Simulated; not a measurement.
# NaBa2CCl6, r2SCAN: a self-consistent calculation at fixed positions

Program: an electronic-structure code (development build), plane waves with its own PAW datasets. The cell is a known structure type with other elements put in, at an estimated volume. It was generated, and needn't be a real material.

## Input

Lengths are in Å, energies in eV and positions fractional. Keys for the starting density, mixing and convergence are left out.

```yaml
crystal:
  lattice:
    - [0.0, 4.888101, 4.888101]
    - [4.888101, 0.0, 4.888101]
    - [4.888101, 4.888101, 0.0]
  atoms:
    - { symbol: Na, position: [0.5, 0.5, 0.5] }
    - { symbol: Ba, position: [0.25, 0.25, 0.25] }
    - { symbol: Ba, position: [0.75, 0.75, 0.75] }
    - { symbol: C, position: [0.0, 0.0, 0.0] }
    - { symbol: Cl, position: [0.776, 0.224, 0.224] }
    - { symbol: Cl, position: [0.224, 0.776, 0.224] }
    - { symbol: Cl, position: [0.224, 0.776, 0.776] }
    - { symbol: Cl, position: [0.776, 0.224, 0.776] }
    - { symbol: Cl, position: [0.224, 0.224, 0.776] }
    - { symbol: Cl, position: [0.776, 0.776, 0.224] }
kpoints:
  mp_grid: { grid: [3, 3, 3], shift: [0.0, 0.0, 0.0] }
magnetization:
  spin_polarized: false
scf:
  occupations: { method: methfessel_paxton, width: 0.0302 }
  lower_state_search: "off"
hamiltonian:
  pseudopotentials: { kind: paw }
  xc: r2scan
basis:
  ecutwfc: 500
```

## Result

- Free energy: -20182.9102 eV per cell, -2018.2910 eV per atom (its zero depends on the PAW datasets)
- Energy extrapolated to zero smearing: -20182.9095 eV per cell
- Valence electrons: 75
- k-points at the start of the run: 4
- Spin: not polarised

Electrons near each atom are the smooth valence density's integral over a sphere (radii in Å: Na 1.40, Ba 1.40, C 1.06, Cl 1.28). The spheres may overlap, only waves up to 11 Å⁻¹ are summed, and the values aren't ionic charges.

| Atom | Electrons |
|---|---|
| Na 1 | 8.41 |
| Ba 2 | 7.26 |
| Ba 3 | 7.26 |
| C 4 | 3.32 |
| Cl 5 | 6.27 |
| Cl 6 | 6.27 |
| Cl 7 | 6.27 |
| Cl 8 | 6.27 |
| Cl 9 | 6.27 |
| Cl 10 | 6.27 |

Long-wave Fourier components of the smooth valence density, as its integral over the cell times exp(-iG·r), in electrons:

| h k l | d, Å | Re | Im |
|---|---|---|---|
| 0 0 1 | 5.644 | 0.92 | 0.00 |
| 0 1 0 | 5.644 | 0.92 | 0.00 |
| 1 0 0 | 5.644 | 0.92 | 0.00 |
| 1 1 1 | 5.644 | 0.92 | 0.00 |
| 0 1 1 | 4.888 | 10.1 | 0.00 |
| 1 0 1 | 4.888 | 10.1 | 0.00 |
| 1 1 0 | 4.888 | 10.1 | 0.00 |
| 0 1 -1 | 3.456 | 10.4 | 0.00 |
| 1 0 -1 | 3.456 | 10.4 | 0.00 |
| 1 1 2 | 3.456 | 10.4 | 0.00 |
| 1 -1 0 | 3.456 | 10.4 | 0.00 |
| 1 2 1 | 3.456 | 10.4 | 0.00 |
| 2 1 1 | 3.456 | 10.4 | 0.00 |
| 0 1 2 | 2.948 | -5.50 | 0.00 |

This state isn't known to be the ground state.
